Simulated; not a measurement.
# K4P3CNa2In2, r2SCAN: a self-consistent calculation at fixed positions

Program: an electronic-structure code (development build), plane waves with its own PAW datasets. The cell is a crystal's, with a point defect. It was generated, and needn't be a real material.

## Input

Lengths are in Å, energies in eV and positions fractional. Keys for the starting density, mixing and convergence are left out.

```yaml
crystal:
  lattice:
    - [-0.021592, 0.113301, 6.530796]
    - [6.551251, -0.180702, -0.021662]
    - [3.084, 7.42829, -3.148897]
  atoms:
    - { symbol: K, position: [0.821024, 0.424478, 0.671849] }
    - { symbol: K, position: [0.172049, 0.620893, 0.350105] }
    - { symbol: K, position: [0.630889, 0.108128, 0.325414] }
    - { symbol: K, position: [0.307358, 0.918176, 0.620672] }
    - { symbol: P, position: [0.65883, 0.621594, 0.199213] }
    - { symbol: P, position: [0.450242, 0.333728, 0.823602] }
    - { symbol: C, position: [0.878729, 0.760074, 0.823538] }
    - { symbol: P, position: [0.09892, 0.214495, 0.214289] }
    - { symbol: Na, position: [0.26466, 0.022053, 0.975275] }
    - { symbol: Na, position: [0.767458, 0.022462, 0.978245] }
    - { symbol: In, position: [0.766733, 0.485943, 0.994075] }
    - { symbol: In, position: [0.215347, 0.530244, 0.005683] }
kpoints:
  mp_grid: { grid: [3, 3, 3], shift: [0.0, 0.0, 0.5] }
magnetization:
  spin_polarized: false
scf:
  occupations: { method: fermi_dirac }
  lower_state_search: "off"
hamiltonian:
  pseudopotentials: { kind: paw }
  xc: r2scan
basis:
  ecutwfc: 500
```

## Result

- Free energy: -22900.2385 eV per cell, -1908.3532 eV per atom (its zero depends on the PAW datasets)
- Energy extrapolated to zero smearing: -22900.1476 eV per cell
- Valence electrons: 99
- k-points at the start of the run: 14
- Spin: not polarised

Electrons near each atom are the smooth valence density's integral over a sphere (radii in Å: K 1.40, P 1.39, C 1.06, Na 1.40, In 1.40). The spheres may overlap, only waves up to 11 Å⁻¹ are summed, and the values aren't ionic charges.

| Atom | Electrons |
|---|---|
| K 1 | 7.88 |
| K 2 | 7.85 |
| K 3 | 7.84 |
| K 4 | 7.83 |
| P 5 | 4.36 |
| P 6 | 4.47 |
| C 7 | 3.36 |
| P 8 | 4.50 |
| Na 9 | 8.34 |
| Na 10 | 8.41 |
| In 11 | 11.76 |
| In 12 | 11.47 |

Long-wave Fourier components of the smooth valence density, as its integral over the cell times exp(-iG·r), in electrons:

| h k l | d, Å | Re | Im |
|---|---|---|---|
| 0 0 1 | 7.564 | 28.4 | 0.28 |
| 0 1 0 | 6.128 | -9.59 | -1.51 |
| 1 0 0 | 6.069 | 2.54 | 1.20 |
| 1 0 -1 | 5.921 | 6.21 | 4.15 |
| 0 1 1 | 5.891 | -8.87 | -2.52 |
| 1 -1 -1 | 4.634 | -4.49 | -0.76 |
| 1 1 0 | 4.609 | -1.22 | -0.67 |
| 0 1 -1 | 4.103 | -5.25 | -2.96 |
| 1 -1 0 | 4.066 | -17.4 | -8.40 |
| 1 0 1 | 4.058 | 1.06 | 4.67 |
| 1 1 -1 | 3.961 | -13.3 | 1.57 |
| 1 0 -2 | 3.927 | 3.41 | -4.08 |
| 1 1 1 | 3.912 | 7.62 | 2.14 |
| 0 1 2 | 3.894 | -0.19 | 5.05 |

This state isn't known to be the ground state.
